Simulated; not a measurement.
# Cd4Au4Eu4, a composed functional +U: a self-consistent calculation at fixed positions

Program: an electronic-structure code (development build), plane waves with its own PAW datasets. The cell is strained, with displaced atoms. It was generated, and needn't be a real material.

## Input

Lengths are in Å, energies in eV and positions fractional. Keys for the starting density, mixing and convergence are left out.

```yaml
crystal:
  lattice:
    - [7.482111, -0.000221, 0.128682]
    - [-0.000132, 4.546346, -0.03633]
    - [0.149708, -0.07084, 8.827131]
  atoms:
    - { symbol: Cd, position: [0.152716, 0.248035, 0.063424] }
    - { symbol: Cd, position: [0.35081, 0.762311, 0.556732] }
    - { symbol: Cd, position: [0.651276, 0.23701, 0.44176] }
    - { symbol: Cd, position: [0.855338, 0.733982, 0.93648] }
    - { symbol: Au, position: [0.261157, 0.261821, 0.372901] }
    - { symbol: Au, position: [0.238219, 0.756641, 0.881017] }
    - { symbol: Au, position: [0.760549, 0.24835, 0.12376] }
    - { symbol: Au, position: [0.746636, 0.752317, 0.625266] }
    - { symbol: Eu, position: [0.03364, 0.253823, 0.693961] }
    - { symbol: Eu, position: [0.462871, 0.762487, 0.184951] }
    - { symbol: Eu, position: [0.536574, 0.256771, 0.815198] }
    - { symbol: Eu, position: [0.964753, 0.728188, 0.315075] }
kpoints:
  mp_grid: { grid: [3, 4, 2], shift: [0.0, 0.5, 0.0] }
magnetization:
  spin_polarized: false
scf:
  occupations: { method: fermi_dirac, width: 0.0264 }
hamiltonian:
  pseudopotentials: { kind: paw }
  xc: { exchange: { b88: 0.34, rpw86: 0.66 }, correlation: lyp }
  hubbard:
    projectors: all-electron-ortho-atomic
    sites: [{ species: Eu, l: f, u: 5.85, j: 0.79 }]
basis:
  ecutwfc: 420
```

## Result

- Free energy: -121182.7697 eV per cell, -10098.5641 eV per atom (its zero depends on the PAW datasets)
- Energy extrapolated to zero smearing: -121182.7367 eV per cell
- Valence electrons: 224
- k-points at the start of the run: 12
- Spin: not polarised

Electrons near each atom are the smooth valence density's integral over a sphere (radii in Å: Cd 1.40, Au 1.40, Eu 1.40). The spheres may overlap, only waves up to 11 Å⁻¹ are summed, and the values aren't ionic charges.

| Atom | Electrons |
|---|---|
| Cd 1 | 18.85 |
| Cd 2 | 18.81 |
| Cd 3 | 18.82 |
| Cd 4 | 18.84 |
| Au 5 | 17.90 |
| Au 6 | 17.90 |
| Au 7 | 17.88 |
| Au 8 | 17.90 |
| Eu 9 | 14.60 |
| Eu 10 | 14.61 |
| Eu 11 | 14.60 |
| Eu 12 | 14.61 |

Eigenvalues of the Hubbard occupation matrices (for one spin):

- Eu 9 4f: 0.00 0.01 0.01 0.14 1.00 1.00 1.00
- Eu 10 4f: 0.00 0.01 0.01 0.14 1.00 1.00 1.00
- Eu 11 4f: 0.00 0.01 0.01 0.15 1.00 1.00 1.00
- Eu 12 4f: 0.00 0.01 0.01 0.15 1.00 1.00 1.00

Long-wave Fourier components of the smooth valence density, as its integral over the cell times exp(-iG·r), in electrons:

| h k l | d, Å | Re | Im |
|---|---|---|---|
| 0 0 1 | 8.822 | 1.06 | -0.37 |
| 1 0 0 | 7.479 | 1.24 | -0.27 |
| 1 0 1 | 5.803 | 18.6 | -0.02 |
| 1 0 -1 | 5.611 | 22.5 | -2.56 |
| 0 1 0 | 4.546 | -0.53 | -0.19 |
| 0 0 2 | 4.411 | 13.4 | 1.25 |
| 0 1 -1 | 4.068 | 18.8 | -1.00 |
| 0 1 1 | 4.015 | -21.9 | -0.20 |
| 1 1 0 | 3.885 | -3.88 | -0.01 |
| 1 -1 0 | 3.884 | -4.95 | -2.25 |
| 1 0 2 | 3.858 | 12.8 | -0.03 |
| 1 0 -2 | 3.744 | -15.7 | -1.49 |
| 2 0 0 | 3.739 | -32.8 | 2.01 |
| 1 -1 1 | 3.597 | 6.52 | -0.22 |

This state isn't known to be the ground state.
